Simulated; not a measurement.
# Ba2Y2Ag2Te6, r2SCAN: a self-consistent calculation at fixed positions

Program: an electronic-structure code (development build), plane waves with its own PAW datasets. The cell is strained, with displaced atoms. It was generated, and needn't be a real material.

## Input

Lengths are in Å, energies in eV and positions fractional. Keys for the starting density, mixing and convergence are left out.

```yaml
crystal:
  lattice:
    - [4.574349, 0.019472, 0.014755]
    - [2.25487, -7.63535, 0.032453]
    - [-0.037358, 0.038268, -11.508676]
  atoms:
    - { symbol: Ba, position: [0.746422, 0.484274, 0.735479] }
    - { symbol: Ba, position: [0.312985, 0.536856, 0.23876] }
    - { symbol: "Y", position: [0.052622, 0.012354, 0.00524] }
    - { symbol: "Y", position: [0.997404, 0.997813, 0.479358] }
    - { symbol: Ag, position: [0.432942, 0.055927, 0.768264] }
    - { symbol: Ag, position: [0.536708, 0.930959, 0.248873] }
    - { symbol: Te, position: [0.400838, 0.300372, 0.938065] }
    - { symbol: Te, position: [0.651342, 0.714191, 0.477537] }
    - { symbol: Te, position: [0.637129, 0.71217, 0.050645] }
    - { symbol: Te, position: [0.411992, 0.268332, 0.57249] }
    - { symbol: Te, position: [0.03708, 0.849601, 0.744182] }
    - { symbol: Te, position: [0.908931, 0.163325, 0.249306] }
kpoints:
  mp_grid: { grid: [4, 3, 2], shift: [0.0, 0.0, 0.5] }
magnetization:
  spin_polarized: false
scf:
  occupations: { method: cold, width: 0.0277 }
  lower_state_search: "off"
hamiltonian:
  pseudopotentials: { kind: paw }
  xc: r2scan
basis:
  ecutwfc: 500
```

## Result

- Free energy: -76841.6909 eV per cell, -6403.4742 eV per atom (its zero depends on the PAW datasets)
- Energy extrapolated to zero smearing: -76841.6909 eV per cell
- Valence electrons: 176
- k-points at the start of the run: 12
- Spin: not polarised

Electrons near each atom are the smooth valence density's integral over a sphere (radii in Å: Ba 1.40, Y 1.40, Ag 1.40, Te 1.40). The spheres may overlap, only waves up to 11 Å⁻¹ are summed, and the values aren't ionic charges.

| Atom | Electrons |
|---|---|
| Ba 1 | 7.34 |
| Ba 2 | 7.33 |
| Y 3 | 8.65 |
| Y 4 | 8.69 |
| Ag 5 | 18.12 |
| Ag 6 | 18.02 |
| Te 7 | 14.20 |
| Te 8 | 14.17 |
| Te 9 | 14.20 |
| Te 10 | 14.23 |
| Te 11 | 14.21 |
| Te 12 | 14.25 |

Long-wave Fourier components of the smooth valence density, as its integral over the cell times exp(-iG·r), in electrons:

| h k l | d, Å | Re | Im |
|---|---|---|---|
| 0 0 1 | 11.508 | 1.41 | 3.92 |
| 0 1 0 | 7.645 | 38.7 | 1.18 |
| 0 1 -1 | 6.387 | -10.3 | -1.03 |
| 0 1 1 | 6.348 | 8.82 | -3.18 |
| 0 0 2 | 5.754 | -15.4 | -3.70 |
| 0 1 -2 | 4.612 | -29.5 | -1.95 |
| 0 1 2 | 4.583 | -20.8 | 8.58 |
| 1 0 0 | 4.393 | -30.8 | 4.87 |
| 1 1 0 | 4.372 | -16.7 | -1.57 |
| 1 0 -1 | 4.110 | -21.0 | -4.32 |
| 1 1 -1 | 4.098 | 18.8 | 3.45 |
| 1 0 1 | 4.098 | 15.2 | -6.85 |
| 1 1 1 | 4.076 | -18.8 | -7.81 |
| 0 0 3 | 3.836 | -5.16 | 5.38 |

This state isn't known to be the ground state.
